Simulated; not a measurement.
# Be7Se7, r2SCAN: a self-consistent calculation at fixed positions

Program: an electronic-structure code (development build), plane waves with its own PAW datasets. The cell is a slab in vacuum. It was generated, and needn't be a real material.

## Input

Lengths are in Å, energies in eV and positions fractional. Keys for the starting density, mixing and convergence are left out.

```yaml
crystal:
  lattice:
    - [3.539943, 0.0, 0.0]
    - [0.136422, -5.047192, 0.0]
    - [0.0, 0.0, 28.00814511]
  atoms:
    - { symbol: Be, position: [0.761773, 0.253611, 0.30348315] }
    - { symbol: Be, position: [0.270791, 0.75185, 0.36936292] }
    - { symbol: Be, position: [0.765073, 0.225434, 0.43173261] }
    - { symbol: Be, position: [0.266088, 0.730689, 0.49984248] }
    - { symbol: Be, position: [0.787318, 0.241417, 0.56748934] }
    - { symbol: Be, position: [0.286533, 0.723598, 0.63083531] }
    - { symbol: Be, position: [0.786613, 0.218523, 0.69407083] }
    - { symbol: Se, position: [0.251431, 0.501279, 0.30624846] }
    - { symbol: Se, position: [0.753289, 0.983884, 0.36893319] }
    - { symbol: Se, position: [0.257431, 0.48774, 0.43485899] }
    - { symbol: Se, position: [0.780662, 0.986907, 0.50201735] }
    - { symbol: Se, position: [0.294521, 0.480401, 0.56595801] }
    - { symbol: Se, position: [0.792507, 0.973799, 0.63213088] }
    - { symbol: Se, position: [0.29249, 0.480498, 0.69651685] }
kpoints:
  mp_grid: { grid: [5, 4, 1], shift: [0.5, 0.5, 0.0] }
magnetization:
  spin_polarized: false
scf:
  occupations: { method: cold, width: 0.0173 }
  lower_state_search: "off"
hamiltonian:
  pseudopotentials: { kind: paw }
  xc: r2scan
efield:
  axis: 3
  dipole_correction: true
  amplitude: -0.005
basis:
  ecutwfc: 500
```

## Result

- Free energy: -39010.5569 eV per cell, -2786.4684 eV per atom (its zero depends on the PAW datasets)
- Energy extrapolated to zero smearing: -39010.5569 eV per cell
- Valence electrons: 126
- k-points at the start of the run: 10
- Spin: not polarised

Electrons near each atom are the smooth valence density's integral over a sphere (radii in Å: Be 1.31, Se 1.40). The spheres may overlap, only waves up to 11 Å⁻¹ are summed, and the values aren't ionic charges.

| Atom | Electrons |
|---|---|
| Be 1 | 1.86 |
| Be 2 | 2.36 |
| Be 3 | 2.17 |
| Be 4 | 2.22 |
| Be 5 | 2.26 |
| Be 6 | 2.28 |
| Be 7 | 1.94 |
| Se 8 | 15.26 |
| Se 9 | 15.40 |
| Se 10 | 15.34 |
| Se 11 | 15.32 |
| Se 12 | 15.39 |
| Se 13 | 15.37 |
| Se 14 | 15.22 |

Long-wave Fourier components of the smooth valence density, as its integral over the cell times exp(-iG·r), in electrons:

| h k l | d, Å | Re | Im |
|---|---|---|---|
| 0 0 1 | 28.008 | -86.9 | 0.44 |
| 0 0 2 | 14.004 | 11.4 | -0.10 |
| 0 0 3 | 9.336 | 28.0 | -0.24 |
| 0 0 4 | 7.002 | -12.4 | -0.49 |
| 0 0 5 | 5.602 | -14.3 | 1.58 |
| 0 1 0 | 5.047 | -14.1 | -0.54 |
| 0 1 1 | 4.967 | 3.56 | -0.23 |
| 0 1 -1 | 4.967 | 0.91 | -0.56 |
| 0 1 2 | 4.748 | 13.3 | 0.71 |
| 0 1 -2 | 4.748 | 14.7 | 1.68 |
| 0 0 6 | 4.668 | 12.8 | -1.47 |
| 0 1 3 | 4.440 | -7.36 | 1.12 |
| 0 1 -3 | 4.440 | -5.71 | 0.20 |
| 0 1 4 | 4.094 | -14.5 | -3.10 |

This state isn't known to be the ground state.
